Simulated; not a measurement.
# NiBr4K2, LDA with spin-orbit coupling: a self-consistent calculation at fixed positions

Program: an electronic-structure code (development build), plane waves with its own PAW datasets. The cell is a known structure type with other elements put in, then strained and with its atoms displaced. It was generated, and needn't be a real material.

## Input

Lengths are in Å, energies in eV and positions fractional. Keys for the starting density, mixing and convergence are left out.

```yaml
crystal:
  lattice:
    - [-0.151027, 4.422359, -0.11922]
    - [4.78778, -0.151027, 0.014467]
    - [2.294766, 2.330239, -7.69235]
  atoms:
    - { symbol: Ni, position: [0.974095, 0.994635, 0.986144], spin: 2, spin_axis: [0.27454, 0.27878, -0.92028] }
    - { symbol: Br, position: [0.099118, 0.115712, 0.705568] }
    - { symbol: Br, position: [0.765584, 0.846526, 0.307453] }
    - { symbol: K, position: [0.341375, 0.364416, 0.298948] }
    - { symbol: K, position: [0.684029, 0.681205, 0.691899] }
    - { symbol: Br, position: [0.988793, 0.484742, 0.00716] }
    - { symbol: Br, position: [0.474054, 0.975576, 0.024787] }
kpoints:
  mp_grid: { grid: [4, 4, 3], shift: [0.0, 0.5, 0.0] }
magnetization:
  noncollinear: true
  spin_orbit: true
scf:
  occupations: { method: cold, width: 0.1385 }
hamiltonian:
  pseudopotentials: { kind: paw_fr }
  xc: lda
basis:
  ecutwfc: 420
```

## Result

- Free energy: -19549.2293 eV per cell, -2792.7470 eV per atom (its zero depends on the PAW datasets)
- Energy extrapolated to zero smearing: -19549.2282 eV per cell
- Valence electrons: 64
- k-points at the start of the run: 48
- Spin: spinor wavefunctions
- Total spin moment of the cell: about (0.1, 0.1, -0.4) μB

Electrons near each atom are the smooth valence density's integral over a sphere (radii in Å: Ni 1.38, Br 1.40, K 1.40). The spheres may overlap, only waves up to 11 Å⁻¹ are summed, and the values aren't ionic charges. The spin moments are the program's own, under a smooth weight round each atom that overlaps its neighbours', so an atom can show some of a neighbour's spin and they needn't add up to the total.

| Atom | Electrons | Spin moment (x, y, z), μB |
|---|---|---|
| Ni 1 | 18.36 | 0.08, 0.08, -0.28 |
| Br 2 | 6.33 | 0.01, 0.01, -0.04 |
| Br 3 | 6.17 | 0.01, 0.01, -0.03 |
| K 4 | 7.90 | 0.00, 0.00, 0.00 |
| K 5 | 7.90 | 0.00, 0.00, 0.00 |
| Br 6 | 6.24 | 0.00, 0.00, -0.01 |
| Br 7 | 6.44 | 0.01, 0.01, -0.04 |

Long-wave Fourier components of the smooth valence density, as its integral over the cell times exp(-iG·r), in electrons:

| h k l | d, Å | Re | Im |
|---|---|---|---|
| 0 0 1 | 7.632 | 20.1 | 0.25 |
| 0 1 0 | 4.566 | 14.7 | 2.61 |
| 0 1 1 | 4.557 | 12.2 | 2.95 |
| 1 0 1 | 4.298 | 11.9 | 6.65 |
| 1 0 0 | 4.180 | 13.1 | 4.38 |
| 0 0 2 | 3.816 | 6.56 | 1.00 |
| 0 1 -1 | 3.490 | 18.4 | -3.19 |
| 0 1 2 | 3.478 | 17.6 | 1.23 |
| 1 0 2 | 3.422 | 17.6 | 2.80 |
| 1 -1 0 | 3.353 | 24.7 | 4.61 |
| 1 0 -1 | 3.250 | 18.9 | -3.71 |
| 1 1 1 | 3.141 | 22.7 | 3.99 |
| 1 -1 1 | 3.118 | 4.01 | 3.22 |
| 1 -1 -1 | 3.023 | 0.95 | -1.10 |

This state isn't known to be the ground state.
